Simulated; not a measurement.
# SiCd2Sb2, r2SCAN: a self-consistent calculation at fixed positions

Program: an electronic-structure code (development build), plane waves with its own PAW datasets. The cell is a known structure type with other elements put in, at an estimated volume. It was generated, and needn't be a real material.

## Input

Lengths are in Å, energies in eV and positions fractional. Keys for the starting density, mixing and convergence are left out.

```yaml
crystal:
  lattice:
    - [2.24864, 3.894755, 0.0]
    - [-2.24864, 3.894755, 0.0]
    - [0.0, 0.0, 7.470317]
  atoms:
    - { symbol: Si, position: [0.0, 0.0, 0.0] }
    - { symbol: Cd, position: [0.3333, 0.3334, 0.6308] }
    - { symbol: Cd, position: [0.6667, 0.6666, 0.3692] }
    - { symbol: Sb, position: [0.3333, 0.3334, 0.2508] }
    - { symbol: Sb, position: [0.6667, 0.6666, 0.7492] }
kpoints:
  mp_grid: { grid: [5, 5, 3], shift: [0.0, 0.0, 0.5] }
magnetization:
  spin_polarized: false
scf:
  occupations: { method: fermi_dirac }
  lower_state_search: "off"
hamiltonian:
  pseudopotentials: { kind: paw }
  xc: r2scan
basis:
  ecutwfc: 500
```

## Result

- Free energy: -30171.8128 eV per cell, -6034.3626 eV per atom (its zero depends on the PAW datasets)
- Energy extrapolated to zero smearing: -30171.7947 eV per cell
- Valence electrons: 74
- k-points at the start of the run: 24
- Spin: not polarised

Electrons near each atom are the smooth valence density's integral over a sphere (radii in Å: Si 1.40, Cd 1.40, Sb 1.40). The spheres may overlap, only waves up to 11 Å⁻¹ are summed, and the values aren't ionic charges.

| Atom | Electrons |
|---|---|
| Si 1 | 2.65 |
| Cd 2 | 18.86 |
| Cd 3 | 18.86 |
| Sb 4 | 13.21 |
| Sb 5 | 13.21 |

Long-wave Fourier components of the smooth valence density, as its integral over the cell times exp(-iG·r), in electrons:

| h k l | d, Å | Re | Im |
|---|---|---|---|
| 0 0 1 | 7.470 | -22.1 | 0.00 |
| 0 1 0 | 3.895 | -24.5 | 0.00 |
| 1 1 0 | 3.895 | -24.5 | 0.00 |
| 1 0 0 | 3.895 | -24.5 | 0.00 |
| 0 0 2 | 3.735 | -21.5 | 0.00 |
| 0 1 1 | 3.454 | 12.8 | 0.00 |
| 0 1 -1 | 3.454 | 9.98 | 0.00 |
| 1 1 1 | 3.454 | 9.97 | 0.00 |
| 1 1 -1 | 3.454 | 12.8 | 0.00 |
| 1 0 1 | 3.454 | 12.8 | 0.00 |
| 1 0 -1 | 3.454 | 9.97 | 0.00 |
| 0 1 2 | 2.696 | -11.7 | 0.00 |
| 0 1 -2 | 2.696 | 30.9 | 0.00 |
| 1 0 2 | 2.696 | -11.7 | 0.00 |

This state isn't known to be the ground state.
